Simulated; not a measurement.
# Fe4C4O12, PBE +U: a self-consistent calculation at fixed positions

Program: an electronic-structure code (development build), plane waves with its own PAW datasets. The cell matches entry 9015056 of the Crystallography Open Database, at 0.981 times its volume per atom.

## Input

Lengths are in Å, energies in eV and positions fractional. Keys for the starting density, mixing and convergence are left out.

```yaml
crystal:
  lattice:
    - [0.0, 2.4983166, 8.30665726]
    - [4.32721201, 0.0, 0.0]
    - [0.0, -2.4983166, 4.15332863]
  atoms:
    - { symbol: Fe, position: [0.0, 0.0, 0.0] }
    - { symbol: Fe, position: [0.5, 0.5, 0.0] }
    - { symbol: Fe, position: [0.0, 0.5, 0.5] }
    - { symbol: Fe, position: [0.5, 0.0, 0.5] }
    - { symbol: C, position: [0.25, 0.0, 0.25] }
    - { symbol: C, position: [0.75, 0.5, 0.25] }
    - { symbol: C, position: [0.25, 0.5, 0.75] }
    - { symbol: C, position: [0.75, 0.0, 0.75] }
    - { symbol: O, position: [0.25, 0.2898, 0.25] }
    - { symbol: O, position: [0.75, 0.7898, 0.25] }
    - { symbol: O, position: [0.3949, 0.8551, 0.9602] }
    - { symbol: O, position: [0.8949, 0.3551, 0.9602] }
    - { symbol: O, position: [0.1051, 0.8551, 0.5398] }
    - { symbol: O, position: [0.6051, 0.3551, 0.5398] }
    - { symbol: O, position: [0.25, 0.2102, 0.75] }
    - { symbol: O, position: [0.75, 0.7102, 0.75] }
    - { symbol: O, position: [0.1051, 0.6449, 0.0398] }
    - { symbol: O, position: [0.6051, 0.1449, 0.0398] }
    - { symbol: O, position: [0.3949, 0.6449, 0.4602] }
    - { symbol: O, position: [0.8949, 0.1449, 0.4602] }
kpoints:
  mp_grid: { grid: [3, 4, 5], shift: [0.0, 0.0, 0.5] }
magnetization:
  spin_polarized: true
scf:
  occupations: { method: fermi_dirac }
hamiltonian:
  pseudopotentials: { kind: paw }
  xc: pbe
  hubbard:
    projectors: all-electron-ortho-atomic
    sites: [{ species: Fe, l: d, u: 6.5, j: 0.87 }]
basis:
  ecutwfc: 420
```

## Result

- Free energy: -25711.8713 eV per cell, -1285.5936 eV per atom (its zero depends on the PAW datasets)
- Energy extrapolated to zero smearing: -25711.8713 eV per cell
- Valence electrons: 152
- k-points at the start of the run: 31 (the crystal's symmetry wasn't imposed)
- Spin: collinear, with every site's spin moment under 0.01 μB

Electrons near each atom are the smooth valence density's integral over a sphere (radii in Å: Fe 1.40, C 1.06, O 0.95). The spheres may overlap, only waves up to 11 Å⁻¹ are summed, and the values aren't ionic charges.

| Atom | Electrons |
|---|---|
| Fe 1 | 17.62 |
| Fe 2 | 17.62 |
| Fe 3 | 17.62 |
| Fe 4 | 17.62 |
| C 5 | 6.42 |
| C 6 | 6.42 |
| C 7 | 6.42 |
| C 8 | 6.42 |
| O 9 | 6.20 |
| O 10 | 6.20 |
| O 11 | 6.20 |
| O 12 | 6.20 |
| O 13 | 6.20 |
| O 14 | 6.20 |
| O 15 | 6.20 |
| O 16 | 6.20 |
| O 17 | 6.20 |
| O 18 | 6.20 |
| O 19 | 6.20 |
| O 20 | 6.20 |

Long-wave Fourier components of the smooth valence density, as its integral over the cell times exp(-iG·r), in electrons:

| h k l | d, Å | Re | Im |
|---|---|---|---|
| 1 1 1 | 3.211 | 29.3 | 0.00 |
| 1 -1 1 | 3.211 | 29.3 | 0.00 |
| 2 0 0 | 3.211 | 29.3 | 0.00 |
| 3 1 1 | 2.396 | 53.3 | 0.00 |
| 3 -1 1 | 2.396 | 53.3 | 0.00 |
| 2 0 2 | 2.396 | 53.2 | 0.00 |
| 0 2 0 | 2.164 | 23.0 | 0.00 |
| 1 1 -1 | 2.164 | 23.0 | 0.00 |
| 1 -1 -1 | 2.164 | 23.0 | 0.00 |
| 4 0 2 | 2.077 | -8.47 | 0.00 |
| 3 1 2 | 2.075 | 0.07 | 0.00 |
| 3 -1 2 | 2.075 | -0.07 | 0.00 |
| 2 2 1 | 1.919 | -28.0 | 0.00 |
| 2 -2 1 | 1.919 | 28.0 | 0.00 |

This state isn't known to be the ground state.
